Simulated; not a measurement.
# MnBr2O2H4, revPBE: a self-consistent calculation at fixed positions

Program: an electronic-structure code (development build), plane waves with its own PAW datasets. The cell is a known structure type with other elements put in, then strained and with its atoms displaced. It was generated, and needn't be a real material.

## Input

Lengths are in Å, energies in eV and positions fractional. Keys for the starting density, mixing and convergence are left out.

```yaml
crystal:
  lattice:
    - [4.092948, 4.654094, -0.06479]
    - [3.886221, -4.480044, 0.032735]
    - [0.614995, 0.053508, -3.799757]
  atoms:
    - { symbol: Mn, position: [0.001706, 0.9888, 0.988941] }
    - { symbol: Br, position: [0.236514, 0.247776, 0.44441] }
    - { symbol: Br, position: [0.757641, 0.763224, 0.544181] }
    - { symbol: O, position: [0.232352, 0.743346, 0.024978] }
    - { symbol: O, position: [0.761138, 0.243723, 0.001077] }
    - { symbol: H, position: [0.413621, 0.796301, 0.868815] }
    - { symbol: H, position: [0.21748, 0.608467, 0.095917] }
    - { symbol: H, position: [0.60101, 0.217475, 0.113686] }
    - { symbol: H, position: [0.78372, 0.408484, 0.909181] }
kpoints:
  mp_grid: { grid: [3, 3, 5], shift: [0.5, 0.0, 0.0] }
magnetization:
  spin_polarized: false
scf:
  occupations: { method: fermi_dirac }
  lower_state_search: "off"
hamiltonian:
  pseudopotentials: { kind: paw }
  xc: revpbe
basis:
  ecutwfc: 420
```

## Result

- Free energy: -10677.7895 eV per cell, -1186.4211 eV per atom (its zero depends on the PAW datasets)
- Energy extrapolated to zero smearing: -10677.6643 eV per cell
- Valence electrons: 45
- k-points at the start of the run: 23
- Spin: not polarised

Electrons near each atom are the smooth valence density's integral over a sphere (radii in Å: Mn 1.40, Br 1.40, O 0.95, H 0.66). The spheres may overlap, only waves up to 11 Å⁻¹ are summed, and the values aren't ionic charges.

| Atom | Electrons |
|---|---|
| Mn 1 | 13.98 |
| Br 2 | 6.07 |
| Br 3 | 6.07 |
| O 4 | 5.99 |
| O 5 | 5.93 |
| H 6 | 0.63 |
| H 7 | 1.56 |
| H 8 | 0.93 |
| H 9 | 0.98 |

Long-wave Fourier components of the smooth valence density, as its integral over the cell times exp(-iG·r), in electrons:

| h k l | d, Å | Re | Im |
|---|---|---|---|
| 1 0 0 | 6.081 | 14.2 | -0.07 |
| 0 1 0 | 5.843 | 12.9 | 0.93 |
| 1 -1 0 | 4.563 | 9.20 | -0.34 |
| 1 1 0 | 3.933 | 14.6 | 1.41 |
| 0 0 1 | 3.797 | 15.7 | -0.27 |
| 1 0 1 | 3.444 | 7.96 | 0.51 |
| 0 1 1 | 3.353 | 8.22 | 1.55 |
| 2 0 0 | 3.041 | -4.99 | -0.84 |
| 0 1 -1 | 3.038 | 11.1 | -0.18 |
| 1 0 -1 | 3.035 | 13.1 | -0.61 |
| 1 1 1 | 2.986 | 25.9 | 1.18 |
| 1 -1 1 | 2.949 | -4.97 | 0.28 |
| 0 2 0 | 2.921 | -4.81 | 1.12 |
| 1 -1 -1 | 2.889 | -4.68 | -2.23 |

This state isn't known to be the ground state.
